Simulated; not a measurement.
# Sc3RuC4NiO2H2, a composed functional: a self-consistent calculation at fixed positions

Program: an electronic-structure code (development build), plane waves with its own PAW datasets. The cell is a stack of two films. It was generated, and needn't be a real material.

## Input

Lengths are in Å, energies in eV and positions fractional. Keys for the starting density, mixing and convergence are left out.

```yaml
crystal:
  lattice:
    - [3.237685, -0.07091, 0.061362]
    - [1.487441, 5.962351, 0.125956]
    - [0.140424, 0.117658, 7.463398]
  atoms:
    - { symbol: Sc, position: [0.914639, 0.156695, 0.117438] }
    - { symbol: Sc, position: [0.116793, 0.708209, 0.297113] }
    - { symbol: Sc, position: [0.837749, 0.364454, 0.559911] }
    - { symbol: Ru, position: [0.462058, 0.049231, 0.430166], spin: 2.0 }
    - { symbol: C, position: [0.284598, 0.334358, 0.27809] }
    - { symbol: C, position: [0.284819, 0.415674, 0.084058] }
    - { symbol: C, position: [0.643441, 0.717291, 0.571533] }
    - { symbol: C, position: [0.540204, 0.888061, 0.120462] }
    - { symbol: Ni, position: [0.066426, 0.140488, 0.869265], spin: 2.0 }
    - { symbol: O, position: [0.820133, 0.452821, 0.774162] }
    - { symbol: O, position: [0.522015, 0.056972, 0.754932] }
    - { symbol: H, position: [0.763218, 0.633615, 0.842986] }
    - { symbol: H, position: [0.250269, 0.618967, 0.946499] }
kpoints:
  mp_grid: { grid: [6, 3, 3], shift: [0.0, 0.0, 0.0] }
magnetization:
  spin_polarized: true
scf:
  occupations: { method: fermi_dirac }
hamiltonian:
  pseudopotentials: { kind: paw }
  xc: { exchange: { slater: 0.11, pbe: 0.89 }, correlation: pbesol }
basis:
  ecutwfc: 420
```

## Result

- Free energy: -20252.0206 eV per cell, -1557.8477 eV per atom (its zero depends on the PAW datasets)
- Energy extrapolated to zero smearing: -20251.9100 eV per cell
- Valence electrons: 97
- k-points at the start of the run: 28
- Spin: collinear, with every site's spin moment under 0.01 μB

Electrons near each atom are the smooth valence density's integral over a sphere (radii in Å: Sc 1.40, Ru 1.40, C 1.06, Ni 1.38, O 0.95, H 0.66). The spheres may overlap, only waves up to 11 Å⁻¹ are summed, and the values aren't ionic charges.

| Atom | Electrons |
|---|---|
| Sc 1 | 10.87 |
| Sc 2 | 9.85 |
| Sc 3 | 10.71 |
| Ru 4 | 15.29 |
| C 5 | 4.06 |
| C 6 | 3.83 |
| C 7 | 3.41 |
| C 8 | 3.52 |
| Ni 9 | 18.93 |
| O 10 | 5.80 |
| O 11 | 5.62 |
| H 12 | 0.59 |
| H 13 | 0.49 |

Long-wave Fourier components of the smooth valence density, as its integral over the cell times exp(-iG·r), in electrons:

| h k l | d, Å | Re | Im |
|---|---|---|---|
| 0 0 1 | 7.456 | -2.02 | -0.17 |
| 0 1 0 | 5.991 | 16.4 | -24.2 |
| 0 1 1 | 4.747 | 16.0 | -8.96 |
| 0 1 -1 | 4.597 | -7.89 | -7.58 |
| 0 0 2 | 3.728 | -2.43 | 11.3 |
| 0 1 2 | 3.213 | 7.41 | 8.11 |
| 1 0 0 | 3.158 | 9.68 | -0.93 |
| 0 1 -2 | 3.120 | -0.13 | -17.4 |
| 1 1 0 | 3.087 | -6.15 | -17.0 |
| 0 2 0 | 2.995 | 1.68 | -17.6 |
| 1 0 1 | 2.939 | 6.50 | -0.22 |
| 1 1 1 | 2.900 | 32.1 | -6.46 |
| 1 0 -1 | 2.878 | 24.4 | -10.6 |
| 0 2 1 | 2.812 | -0.20 | -2.17 |

This state isn't known to be the ground state.
